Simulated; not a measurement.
# SnUNi2, HSE06: a self-consistent calculation at fixed positions

Program: an electronic-structure code (development build), plane waves with its own PAW datasets. The cell matches entry 1539137 of the Crystallography Open Database, at 1.047 times its volume per atom.

## Input

Lengths are in Å, energies in eV and positions fractional. Keys for the starting density, mixing and convergence are left out.

```yaml
crystal:
  lattice:
    - [0.0, 3.292343, 3.292343]
    - [3.292343, 0.0, 3.292343]
    - [3.292343, 3.292343, 0.0]
  atoms:
    - { symbol: Sn, position: [0.0, 0.0, 0.0], spin: 0.0 }
    - { symbol: U, position: [0.5, 0.5, 0.5], spin: 2.0 }
    - { symbol: Ni, position: [0.25, 0.25, 0.25], spin: 2.0 }
    - { symbol: Ni, position: [0.75, 0.75, 0.75], spin: 2.0 }
kpoints:
  mp_grid: { grid: [5, 5, 5], shift: [0, 0, 0] }
magnetization:
  spin_polarized: true
scf:
  occupations: { method: fermi_dirac }
hamiltonian:
  pseudopotentials: { kind: paw }
  xc: hse06
basis:
  ecutwfc: 420
```

## Result

- Free energy: -31795.1035 eV per cell, -7948.7759 eV per atom (its zero depends on the PAW datasets)
- Energy extrapolated to zero smearing: -31795.0855 eV per cell
- Valence electrons: 64
- k-points at the start of the run: 10
- Spin: collinear
- Total spin moment of the cell: about 1.2 μB

Electrons near each atom are the smooth valence density's integral over a sphere (radii in Å: Sn 1.40, U 1.40, Ni 1.38). The spheres may overlap, only waves up to 11 Å⁻¹ are summed, and the values aren't ionic charges. The spin moments are the program's own, from other spheres that don't overlap.

| Atom | Electrons | Spin moment, μB |
|---|---|---|
| Sn 1 | 12.31 | -0.05 |
| U 2 | 10.89 | 2.27 |
| Ni 3 | 17.63 | -0.72 |
| Ni 4 | 17.63 | -0.72 |

Long-wave Fourier components of the smooth valence density, as the integral over the cell of the density times exp(-iG·r), in electrons:

| h k l | d, Å | Re | Im |
|---|---|---|---|
| 0 0 1 | 3.802 | 2.17 | 0.00 |
| 0 1 0 | 3.802 | 2.18 | 0.00 |
| 1 0 0 | 3.802 | 2.17 | 0.00 |
| 1 1 1 | 3.802 | 2.18 | 0.00 |
| 0 1 1 | 3.292 | -13.4 | 0.00 |
| 1 0 1 | 3.292 | -13.4 | 0.00 |
| 1 1 0 | 3.292 | -13.4 | 0.00 |
| 1 2 1 | 2.328 | 32.9 | 0.00 |
| 2 1 1 | 2.328 | 33.1 | 0.00 |
| 0 1 -1 | 2.328 | 33.1 | 0.00 |
| 1 0 -1 | 2.328 | 33.0 | 0.00 |
| 1 1 2 | 2.328 | 33.1 | 0.00 |
| 1 -1 0 | 2.328 | 33.1 | 0.00 |
| 0 1 2 | 1.985 | 3.16 | 0.00 |

This state isn't known to be the ground state. An open f shell has many self-consistent states, and a run often ends in a higher one.
